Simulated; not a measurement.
# Li2O4H6, PBE: a self-consistent calculation at fixed positions

Program: an electronic-structure code (development build), plane waves with its own PAW datasets. The cell is strained, with displaced atoms. It was generated, and needn't be a real material.

## Input

Lengths are in Å, energies in eV and positions fractional. Keys for the starting density, mixing and convergence are left out.

```yaml
crystal:
  lattice:
    - [3.685639, 4.082501, 0.025651]
    - [3.684619, -4.081589, 0.018276]
    - [1.073915, -0.002529, -2.96531]
  atoms:
    - { symbol: Li, position: [0.359608, 0.656993, 0.482503] }
    - { symbol: Li, position: [0.648122, 0.358461, 0.497695] }
    - { symbol: O, position: [0.285408, 0.28968, 0.609088] }
    - { symbol: O, position: [0.703573, 0.709885, 0.403331] }
    - { symbol: O, position: [0.204867, 0.785517, 0.00938] }
    - { symbol: O, position: [0.794137, 0.200375, 0.998242] }
    - { symbol: H, position: [0.268748, 0.269389, 0.331466] }
    - { symbol: H, position: [0.731219, 0.737471, 0.658613] }
    - { symbol: H, position: [0.24699, 0.981559, 0.863524] }
    - { symbol: H, position: [0.025732, 0.755208, 0.129258] }
    - { symbol: H, position: [0.760114, 0.019333, 0.137918] }
    - { symbol: H, position: [0.974896, 0.245883, 0.85766] }
kpoints:
  mp_grid: { grid: [4, 4, 6], shift: [0.0, 0.0, 0.5] }
magnetization:
  spin_polarized: false
scf:
  occupations: { method: fermi_dirac }
  lower_state_search: "off"
hamiltonian:
  pseudopotentials: { kind: paw }
  xc: pbe
basis:
  ecutwfc: 420
```

## Result

- Free energy: -2779.6968 eV per cell, -231.6414 eV per atom (its zero depends on the PAW datasets)
- Energy extrapolated to zero smearing: -2779.6968 eV per cell
- Valence electrons: 36
- k-points at the start of the run: 48
- Spin: not polarised

Electrons near each atom are the smooth valence density's integral over a sphere (radii in Å: Li 1.40, O 0.95, H 0.66). The spheres may overlap, only waves up to 11 Å⁻¹ are summed, and the values aren't ionic charges.

| Atom | Electrons |
|---|---|
| Li 1 | 3.96 |
| Li 2 | 3.77 |
| O 3 | 5.90 |
| O 4 | 5.96 |
| O 5 | 6.01 |
| O 6 | 6.05 |
| H 7 | 1.17 |
| H 8 | 1.28 |
| H 9 | 0.88 |
| H 10 | 1.10 |
| H 11 | 1.05 |
| H 12 | 1.05 |

Long-wave Fourier components of the smooth valence density, as its integral over the cell times exp(-iG·r), in electrons:

| h k l | d, Å | Re | Im |
|---|---|---|---|
| 1 0 0 | 5.292 | -1.40 | -0.02 |
| 0 1 0 | 5.288 | -1.33 | 0.27 |
| 1 -1 0 | 4.082 | 1.48 | 0.73 |
| 1 1 0 | 3.472 | 4.58 | -0.12 |
| 0 0 1 | 2.972 | -1.35 | -0.16 |
| 0 1 1 | 2.931 | 12.7 | -0.19 |
| 1 0 1 | 2.928 | 12.0 | -0.03 |
| 1 1 1 | 2.760 | 10.7 | 0.27 |
| 2 0 0 | 2.646 | -16.1 | -0.49 |
| 0 2 0 | 2.644 | -16.5 | -0.55 |
| 2 -1 0 | 2.534 | -6.06 | 0.14 |
| 1 -2 0 | 2.533 | -5.65 | 0.64 |
| 1 -1 -1 | 2.405 | -12.4 | -0.36 |
| 1 -1 1 | 2.400 | -12.3 | 0.50 |

This state isn't known to be the ground state.
